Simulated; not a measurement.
# Ni4As8, r2SCAN: a self-consistent calculation at fixed positions

Program: an electronic-structure code (development build), plane waves with its own PAW datasets. The cell is a known structure type with other elements put in, at an estimated volume. It was generated, and needn't be a real material.

## Input

Lengths are in Å, energies in eV and positions fractional. Keys for the starting density, mixing and convergence are left out.

```yaml
crystal:
  lattice:
    - [5.865892, 0.0, 0.0]
    - [0.0, 5.882167, 0.0]
    - [-2.350145, 0.0, 5.484104]
  atoms:
    - { symbol: Ni, position: [0.282, 0.0, 0.293] }
    - { symbol: Ni, position: [0.718, 0.5, 0.207] }
    - { symbol: Ni, position: [0.718, 0.0, 0.707] }
    - { symbol: Ni, position: [0.282, 0.5, 0.793] }
    - { symbol: As, position: [0.338, 0.366, 0.182] }
    - { symbol: As, position: [0.662, 0.866, 0.318] }
    - { symbol: As, position: [0.662, 0.634, 0.818] }
    - { symbol: As, position: [0.338, 0.134, 0.682] }
    - { symbol: As, position: [0.151, 0.625, 0.37] }
    - { symbol: As, position: [0.849, 0.125, 0.13] }
    - { symbol: As, position: [0.849, 0.375, 0.63] }
    - { symbol: As, position: [0.151, 0.875, 0.87] }
kpoints:
  mp_grid: { grid: [4, 3, 4], shift: [0.0, 0.0, 0.5] }
magnetization:
  spin_polarized: false
scf:
  occupations: { method: fermi_dirac, width: 0.0218 }
  lower_state_search: "off"
hamiltonian:
  pseudopotentials: { kind: paw }
  xc: r2scan
basis:
  ecutwfc: 500
```

## Result

- Free energy: -62300.1178 eV per cell, -5191.6765 eV per atom (its zero depends on the PAW datasets)
- Energy extrapolated to zero smearing: -62300.1144 eV per cell
- Valence electrons: 192
- k-points at the start of the run: 16
- Spin: not polarised

Electrons near each atom are the smooth valence density's integral over a sphere (radii in Å: Ni 1.38, As 1.40). The spheres may overlap, only waves up to 11 Å⁻¹ are summed, and the values aren't ionic charges.

| Atom | Electrons |
|---|---|
| Ni 1 | 18.14 |
| Ni 2 | 18.14 |
| Ni 3 | 18.14 |
| Ni 4 | 18.14 |
| As 5 | 14.29 |
| As 6 | 14.29 |
| As 7 | 14.29 |
| As 8 | 14.29 |
| As 9 | 14.17 |
| As 10 | 14.17 |
| As 11 | 14.17 |
| As 12 | 14.17 |

Long-wave Fourier components of the smooth valence density, as the integral over the cell of the density times exp(-iG·r), in electrons:

| h k l | d, Å | Re | Im |
|---|---|---|---|
| 1 0 0 | 5.392 | -10.1 | 0.00 |
| 0 1 1 | 4.011 | -6.55 | 0.00 |
| 0 1 -1 | 4.011 | -6.55 | 0.00 |
| 1 1 0 | 3.975 | -2.79 | 0.00 |
| 1 -1 0 | 3.975 | 2.79 | 0.00 |
| 1 1 -1 | 3.782 | 36.6 | 0.00 |
| 1 -1 -1 | 3.782 | 36.6 | 0.00 |
| 1 0 -2 | 2.960 | -12.4 | 0.00 |
| 0 2 0 | 2.941 | 49.6 | 0.00 |
| 1 1 1 | 2.849 | 5.38 | 0.00 |
| 1 -1 1 | 2.849 | 5.38 | 0.00 |
| 0 0 2 | 2.742 | -71.8 | 0.00 |
| 2 0 0 | 2.696 | -76.2 | 0.00 |
| 1 1 -2 | 2.644 | 18.3 | 0.00 |

This state isn't known to be the ground state. Spin polarisation was switched off, and a magnetic state may lie much lower.
